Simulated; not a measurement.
# ZnTb, a composed functional: a self-consistent calculation at fixed positions

Program: an electronic-structure code (development build), plane waves with its own PAW datasets. The cell matches entry 1539648 of the Crystallography Open Database, at 1.003 times its volume per atom.

## Input

Lengths are in Å, energies in eV and positions fractional. Keys for the starting density, mixing and convergence are left out.

```yaml
crystal:
  lattice:
    - [3.57002517, 0.0, 0.0]
    - [0.0, 3.57002517, 0.0]
    - [0.0, 0.0, 3.57002517]
  atoms:
    - { symbol: Zn, position: [0.5, 0.5, 0.5] }
    - { symbol: Tb, position: [0.0, 0.0, 0.0], spin: 6.0 }
kpoints:
  mp_grid: { grid: [3, 3, 3], shift: [0, 0, 0] }
magnetization:
  spin_polarized: true
scf:
  occupations: { method: fermi_dirac }
hamiltonian:
  pseudopotentials: { kind: paw }
  xc:
    exchange: pbe
    correlation: pbe
    exx: [{ coeff: 0.298, omega: 0.574 }, { coeff: 0.118 }]
basis:
  ecutwfc: 420
```

## Result

The hybrid ran on the mesh above. Its free energy and density were then corrected to a 5×5×5 mesh, by adding the change that a PBE run showed between the two meshes.

- Free energy: -13264.7422 eV per cell, -6632.3711 eV per atom (its zero depends on the PAW datasets)
- Valence electrons: 31
- k-points at the start of the run: 4
- Spin: collinear
- Total spin moment of the cell: about 6.6 μB

Electrons near each atom are the smooth valence density's integral over a sphere (radii in Å: Zn 1.40, Tb 1.40). The spheres may overlap, only waves up to 11 Å⁻¹ are summed, and the values aren't ionic charges. The spin moments are the program's own, from other spheres that don't overlap.

| Atom | Electrons | Spin moment, μB |
|---|---|---|
| Zn 1 | 11.28 | 0.06 |
| Tb 2 | 16.72 | 6.16 |

Long-wave Fourier components of the smooth valence density, as its integral over the cell times exp(-iG·r), in electrons:

| h k l | d, Å | Re | Im |
|---|---|---|---|
| 0 0 1 | 3.570 | 3.63 | 0.00 |
| 0 1 0 | 3.570 | 3.63 | 0.00 |
| 1 0 0 | 3.570 | 3.63 | 0.00 |
| 0 1 1 | 2.524 | 17.4 | 0.00 |
| 0 1 -1 | 2.524 | 17.4 | 0.00 |
| 1 0 1 | 2.524 | 17.4 | 0.00 |
| 1 0 -1 | 2.524 | 17.4 | 0.00 |
| 1 1 0 | 2.524 | 17.4 | 0.00 |
| 1 -1 0 | 2.524 | 17.4 | 0.00 |
| 1 1 1 | 2.061 | 1.49 | 0.00 |
| 1 1 -1 | 2.061 | 1.49 | 0.00 |
| 1 -1 1 | 2.061 | 1.49 | 0.00 |
| 1 -1 -1 | 2.061 | 1.49 | 0.00 |
| 0 0 2 | 1.785 | 12.2 | 0.00 |

This state isn't known to be the ground state. An open f shell has many self-consistent states, and a run often ends in a higher one.
